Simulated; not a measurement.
# Na6CdPd, r2SCAN: a self-consistent calculation at fixed positions

Program: an electronic-structure code (development build), plane waves with its own PAW datasets. The cell is a known structure type with other elements put in, at an estimated volume. It was generated, and needn't be a real material.

## Input

Lengths are in Å, energies in eV and positions fractional. Keys for the starting density, mixing and convergence are left out.

```yaml
crystal:
  lattice:
    - [6.058635, 0.0, 0.0]
    - [-3.029317, 5.246933, 0.0]
    - [-3.029317, 1.748978, 5.720723]
  atoms:
    - { symbol: Na, position: [0.25, 0.083, 0.751] }
    - { symbol: Na, position: [0.917, 0.416, 0.751] }
    - { symbol: Na, position: [0.584, 0.75, 0.751] }
    - { symbol: Na, position: [0.75, 0.917, 0.249] }
    - { symbol: Na, position: [0.083, 0.584, 0.249] }
    - { symbol: Na, position: [0.416, 0.25, 0.249] }
    - { symbol: Cd, position: [0.5, 0.5, 0.5] }
    - { symbol: Pd, position: [0.0, 0.0, 0.0] }
kpoints:
  mp_grid: { grid: [4, 4, 3], shift: [0.5, 0.5, 0.5] }
magnetization:
  spin_polarized: false
scf:
  occupations: { method: gaussian, width: 0.0563 }
  lower_state_search: "off"
hamiltonian:
  pseudopotentials: { kind: paw }
  xc: r2scan
basis:
  ecutwfc: 500
```

## Result

- Free energy: -24181.4910 eV per cell, -3022.6864 eV per atom (its zero depends on the PAW datasets)
- Energy extrapolated to zero smearing: -24181.4894 eV per cell
- Valence electrons: 92
- k-points at the start of the run: 24
- Spin: not polarised

Electrons near each atom are the smooth valence density's integral over a sphere (radii in Å: Na 1.40, Cd 1.40, Pd 1.40). The spheres may overlap, only waves up to 11 Å⁻¹ are summed, and the values aren't ionic charges.

| Atom | Electrons |
|---|---|
| Na 1 | 8.53 |
| Na 2 | 8.53 |
| Na 3 | 8.54 |
| Na 4 | 8.53 |
| Na 5 | 8.53 |
| Na 6 | 8.54 |
| Cd 7 | 19.00 |
| Pd 8 | 17.42 |

Long-wave Fourier components of the smooth valence density, as its integral over the cell times exp(-iG·r), in electrons:

| h k l | d, Å | Re | Im |
|---|---|---|---|
| 0 0 1 | 5.721 | -1.44 | 0.00 |
| 0 1 0 | 5.018 | -1.62 | 0.00 |
| 1 -1 -1 | 5.018 | -1.59 | 0.00 |
| 1 0 0 | 5.018 | -1.65 | 0.00 |
| 1 0 -1 | 4.476 | 31.5 | 0.00 |
| 1 -1 0 | 4.476 | 31.5 | 0.00 |
| 0 1 1 | 4.476 | 31.5 | 0.00 |
| 0 1 -1 | 3.321 | 26.9 | 0.00 |
| 1 0 1 | 3.321 | 26.9 | 0.00 |
| 1 -1 -2 | 3.321 | 26.9 | 0.00 |
| 1 1 0 | 3.029 | 5.33 | 0.00 |
| 1 -2 -1 | 3.029 | 5.32 | 0.00 |
| 2 -1 -1 | 3.029 | 5.33 | 0.00 |
| 1 0 -2 | 2.872 | -1.76 | 0.00 |

This state isn't known to be the ground state.
